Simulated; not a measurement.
# Ba2ZnMoO6, revPBE: a self-consistent calculation at fixed positions

Program: an electronic-structure code (development build), plane waves with its own PAW datasets. The cell is a known structure type with other elements put in, at an estimated volume. It was generated, and needn't be a real material.

## Input

Lengths are in Å, energies in eV and positions fractional. Keys for the starting density, mixing and convergence are left out.

```yaml
crystal:
  lattice:
    - [0.0, 4.071624, 4.071624]
    - [4.071624, 0.0, 4.071624]
    - [4.071624, 4.071624, 0.0]
  atoms:
    - { symbol: Ba, position: [0.25, 0.25, 0.25] }
    - { symbol: Ba, position: [0.75, 0.75, 0.75] }
    - { symbol: Zn, position: [0.0, 0.0, 0.0] }
    - { symbol: Mo, position: [0.5, 0.5, 0.5] }
    - { symbol: O, position: [0.73797, 0.26203, 0.26203] }
    - { symbol: O, position: [0.26203, 0.73797, 0.26203] }
    - { symbol: O, position: [0.26203, 0.73797, 0.73797] }
    - { symbol: O, position: [0.73797, 0.26203, 0.73797] }
    - { symbol: O, position: [0.26203, 0.26203, 0.73797] }
    - { symbol: O, position: [0.73797, 0.73797, 0.26203] }
kpoints:
  mp_grid: { grid: [4, 4, 4], shift: [0.0, 0.0, 0.0] }
magnetization:
  spin_polarized: false
scf:
  occupations: { method: fermi_dirac }
  lower_state_search: "off"
hamiltonian:
  pseudopotentials: { kind: paw }
  xc: revpbe
basis:
  ecutwfc: 420
```

## Result

- Free energy: -23617.0547 eV per cell, -2361.7055 eV per atom (its zero depends on the PAW datasets)
- Energy extrapolated to zero smearing: -23617.0546 eV per cell
- Valence electrons: 82
- k-points at the start of the run: 8
- Spin: not polarised

Electrons near each atom are the smooth valence density's integral over a sphere (radii in Å: Ba 1.40, Zn 1.40, Mo 1.40, O 0.95). The spheres may overlap, only waves up to 11 Å⁻¹ are summed, and the values aren't ionic charges.

| Atom | Electrons |
|---|---|
| Ba 1 | 7.42 |
| Ba 2 | 7.42 |
| Zn 3 | 11.43 |
| Mo 4 | 13.59 |
| O 5 | 5.71 |
| O 6 | 5.71 |
| O 7 | 5.71 |
| O 8 | 5.71 |
| O 9 | 5.71 |
| O 10 | 5.71 |

Long-wave Fourier components of the smooth valence density, as its integral over the cell times exp(-iG·r), in electrons:

| h k l | d, Å | Re | Im |
|---|---|---|---|
| 0 0 1 | 4.702 | -2.83 | 0.00 |
| 0 1 0 | 4.702 | -2.83 | 0.00 |
| 1 0 0 | 4.702 | -2.83 | 0.00 |
| 1 1 1 | 4.702 | -2.83 | 0.00 |
| 0 1 1 | 4.072 | 19.0 | 0.00 |
| 1 0 1 | 4.072 | 19.0 | 0.00 |
| 1 1 0 | 4.072 | 19.0 | 0.00 |
| 0 1 -1 | 2.879 | 13.1 | 0.00 |
| 1 0 -1 | 2.879 | 13.1 | 0.00 |
| 1 1 2 | 2.879 | 13.1 | 0.00 |
| 1 2 1 | 2.879 | 13.1 | 0.00 |
| 1 -1 0 | 2.879 | 13.1 | 0.00 |
| 2 1 1 | 2.879 | 13.1 | 0.00 |
| 0 1 2 | 2.455 | 2.15 | 0.00 |

This state isn't known to be the ground state.
